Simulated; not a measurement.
# Sm2Sb6, PBE: a self-consistent calculation at fixed positions

Program: an electronic-structure code (development build), plane waves with its own PAW datasets. The cell is a known structure type with other elements put in, then strained and with its atoms displaced. It was generated, and needn't be a real material.

## Input

Lengths are in Å, energies in eV and positions fractional. Keys for the starting density, mixing and convergence are left out.

```yaml
crystal:
  lattice:
    - [4.240532, 0.000142, -0.001851]
    - [2.119846, -12.571285, 0.00016]
    - [0.001856, 0.000368, -4.253006]
  atoms:
    - { symbol: Sm, position: [0.138408, 0.661633, 0.7559] }
    - { symbol: Sm, position: [0.777913, 0.310379, 0.234834] }
    - { symbol: Sb, position: [0.271308, 0.403182, 0.729286] }
    - { symbol: Sb, position: [0.693992, 0.614215, 0.210459] }
    - { symbol: Sb, position: [0.481775, 0.140427, 0.220805] }
    - { symbol: Sb, position: [0.565888, 0.864814, 0.710055] }
    - { symbol: Sb, position: [0.080153, 0.832088, 0.227677] }
    - { symbol: Sb, position: [0.851454, 0.130397, 0.772631] }
kpoints:
  mp_grid: { grid: [4, 2, 4], shift: [0.0, 0.0, 0.0] }
magnetization:
  spin_polarized: false
scf:
  occupations: { method: fermi_dirac }
  lower_state_search: "off"
hamiltonian:
  pseudopotentials: { kind: paw }
  xc: pbe
basis:
  ecutwfc: 420
```

## Result

- Free energy: -55388.2884 eV per cell, -6923.5360 eV per atom (its zero depends on the PAW datasets)
- Energy extrapolated to zero smearing: -55387.5708 eV per cell
- Valence electrons: 122
- k-points at the start of the run: 20
- Spin: not polarised

Electrons near each atom are the smooth valence density's integral over a sphere (radii in Å: Sm 1.40, Sb 1.40). The spheres may overlap, only waves up to 11 Å⁻¹ are summed, and the values aren't ionic charges.

| Atom | Electrons |
|---|---|
| Sm 1 | 13.86 |
| Sm 2 | 13.85 |
| Sb 3 | 13.10 |
| Sb 4 | 13.15 |
| Sb 5 | 13.39 |
| Sb 6 | 13.04 |
| Sb 7 | 13.14 |
| Sb 8 | 13.29 |

Long-wave Fourier components of the smooth valence density, as its integral over the cell times exp(-iG·r), in electrons:

| h k l | d, Å | Re | Im |
|---|---|---|---|
| 0 1 0 | 12.571 | -0.80 | 1.73 |
| 0 2 0 | 6.286 | -21.3 | -5.21 |
| 0 0 1 | 4.253 | 5.27 | 0.21 |
| 0 3 0 | 4.191 | -8.13 | -1.99 |
| 1 0 0 | 4.181 | -1.00 | 8.57 |
| 1 1 0 | 4.181 | 6.39 | 14.5 |
| 0 1 -1 | 4.029 | 5.10 | -0.91 |
| 0 1 1 | 4.029 | -5.46 | -1.91 |
| 1 -1 0 | 3.784 | -15.0 | -0.04 |
| 1 2 0 | 3.784 | 5.48 | -4.80 |
| 0 2 -1 | 3.523 | 2.31 | -17.9 |
| 0 2 1 | 3.522 | -6.08 | 2.16 |
| 1 -2 0 | 3.242 | -18.1 | -3.97 |
| 1 3 0 | 3.242 | -9.64 | -4.25 |

This state isn't known to be the ground state.
